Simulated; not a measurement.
# BSiRu2Er, PBE: a self-consistent calculation at fixed positions

Program: an electronic-structure code (development build), plane waves with its own PAW datasets. The cell is a crystal's, with a point defect. It was generated, and needn't be a real material.

## Input

Lengths are in Å, energies in eV and positions fractional. Keys for the starting density, mixing and convergence are left out.

```yaml
crystal:
  lattice:
    - [0.069684, 3.926863, 0.004058]
    - [3.993826, 0.069684, -0.049007]
    - [2.09148, 1.993328, -5.044088]
  atoms:
    - { symbol: B, position: [0.379804, 0.392373, 0.241905] }
    - { symbol: Si, position: [0.617614, 0.612321, 0.756346] }
    - { symbol: Ru, position: [0.757305, 0.255715, 0.487259] }
    - { symbol: Ru, position: [0.258974, 0.766427, 0.48967] }
    - { symbol: Er, position: [0.003898, 0.006235, 0.003736] }
kpoints:
  mp_grid: { grid: [5, 5, 4], shift: [0.0, 0.5, 0.0] }
magnetization:
  spin_polarized: false
scf:
  occupations: { method: fermi_dirac }
  lower_state_search: "off"
hamiltonian:
  pseudopotentials: { kind: paw }
  xc: pbe
basis:
  ecutwfc: 420
```

## Result

- Free energy: -24637.5918 eV per cell, -4927.5184 eV per atom (its zero depends on the PAW datasets)
- Energy extrapolated to zero smearing: -24637.2711 eV per cell
- Valence electrons: 61
- k-points at the start of the run: 51
- Spin: not polarised

Electrons near each atom are the smooth valence density's integral over a sphere (radii in Å: B 1.15, Si 1.40, Ru 1.40, Er 1.40). The spheres may overlap, only waves up to 11 Å⁻¹ are summed, and the values aren't ionic charges.

| Atom | Electrons |
|---|---|
| B 1 | 2.64 |
| Si 2 | 3.90 |
| Ru 3 | 15.33 |
| Ru 4 | 15.34 |
| Er 5 | 19.99 |

Long-wave Fourier components of the smooth valence density, as its integral over the cell times exp(-iG·r), in electrons:

| h k l | d, Å | Re | Im |
|---|---|---|---|
| 0 0 1 | 5.021 | -7.73 | -2.03 |
| 0 1 1 | 3.740 | 13.1 | -1.00 |
| 0 1 0 | 3.678 | 14.4 | -0.67 |
| 1 0 0 | 3.659 | 13.6 | -0.45 |
| 1 0 1 | 3.652 | 14.1 | -0.78 |
| 1 1 1 | 2.849 | -2.17 | -0.36 |
| 1 -1 0 | 2.751 | -2.05 | -0.05 |
| 0 1 2 | 2.596 | 15.1 | -0.76 |
| 1 0 -1 | 2.550 | 13.9 | -0.34 |
| 1 0 2 | 2.543 | 13.6 | -0.60 |
| 0 1 -1 | 2.534 | 13.4 | -0.52 |
| 0 0 2 | 2.510 | 26.9 | 1.54 |
| 1 1 2 | 2.494 | 28.3 | -1.45 |
| 1 1 0 | 2.462 | 28.1 | -2.25 |

This state isn't known to be the ground state.
